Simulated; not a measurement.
# Lu2Co4, PBE: a self-consistent calculation at fixed positions

Program: an electronic-structure code (development build), plane waves with its own PAW datasets. The cell is strained, with displaced atoms. It was generated, and needn't be a real material.

## Input

Lengths are in Å, energies in eV and positions fractional. Keys for the starting density, mixing and convergence are left out.

```yaml
crystal:
  lattice:
    - [0.107982, 3.583944, 3.485463]
    - [3.528885, 0.032905, 3.560541]
    - [3.531692, 3.661828, 0.030097]
  atoms:
    - { symbol: Lu, position: [0.016578, 0.003406, 0.948083] }
    - { symbol: Lu, position: [0.279803, 0.252553, 0.226912] }
    - { symbol: Co, position: [0.603347, 0.588602, 0.674445] }
    - { symbol: Co, position: [0.094472, 0.619373, 0.657861] }
    - { symbol: Co, position: [0.680874, 0.624816, 0.103326] }
    - { symbol: Co, position: [0.579837, 0.149932, 0.665685] }
kpoints:
  mp_grid: { grid: [5, 5, 5], shift: [0.0, 0.5, 0.5] }
magnetization:
  spin_polarized: false
scf:
  occupations: { method: fermi_dirac }
  lower_state_search: "off"
hamiltonian:
  pseudopotentials: { kind: paw }
  xc: pbe
basis:
  ecutwfc: 420
```

## Result

- Free energy: -49969.6913 eV per cell, -8328.2819 eV per atom (its zero depends on the PAW datasets)
- Energy extrapolated to zero smearing: -49969.5387 eV per cell
- Valence electrons: 118
- k-points at the start of the run: 63
- Spin: not polarised

Electrons near each atom are the smooth valence density's integral over a sphere (radii in Å: Lu 1.40, Co 1.39). The spheres may overlap, only waves up to 11 Å⁻¹ are summed, and the values aren't ionic charges.

| Atom | Electrons |
|---|---|
| Lu 1 | 23.19 |
| Lu 2 | 23.19 |
| Co 3 | 17.00 |
| Co 4 | 17.09 |
| Co 5 | 17.03 |
| Co 6 | 16.98 |

Long-wave Fourier components of the smooth valence density, as the integral over the cell of the density times exp(-iG·r), in electrons:

| h k l | d, Å | Re | Im |
|---|---|---|---|
| 1 1 1 | 4.141 | -3.02 | 7.84 |
| 0 0 1 | 4.091 | 11.7 | 15.2 |
| 0 1 0 | 4.090 | -4.73 | -4.55 |
| 1 0 0 | 3.974 | -2.04 | -1.12 |
| 1 0 1 | 3.605 | 0.67 | 4.85 |
| 1 1 0 | 3.506 | -4.35 | 2.70 |
| 0 1 1 | 3.474 | -0.54 | 2.17 |
| 1 1 2 | 2.542 | 28.0 | 6.50 |
| 0 1 -1 | 2.530 | 27.8 | 1.33 |
| 1 2 1 | 2.506 | 30.8 | -0.16 |
| 2 1 1 | 2.497 | 28.4 | -11.1 |
| 1 -1 0 | 2.463 | 30.3 | -15.3 |
| 1 0 -1 | 2.431 | 27.0 | 0.33 |
| 1 0 2 | 2.182 | 27.9 | 30.3 |

This state isn't known to be the ground state. Spin polarisation was switched off, and a magnetic state may lie much lower.
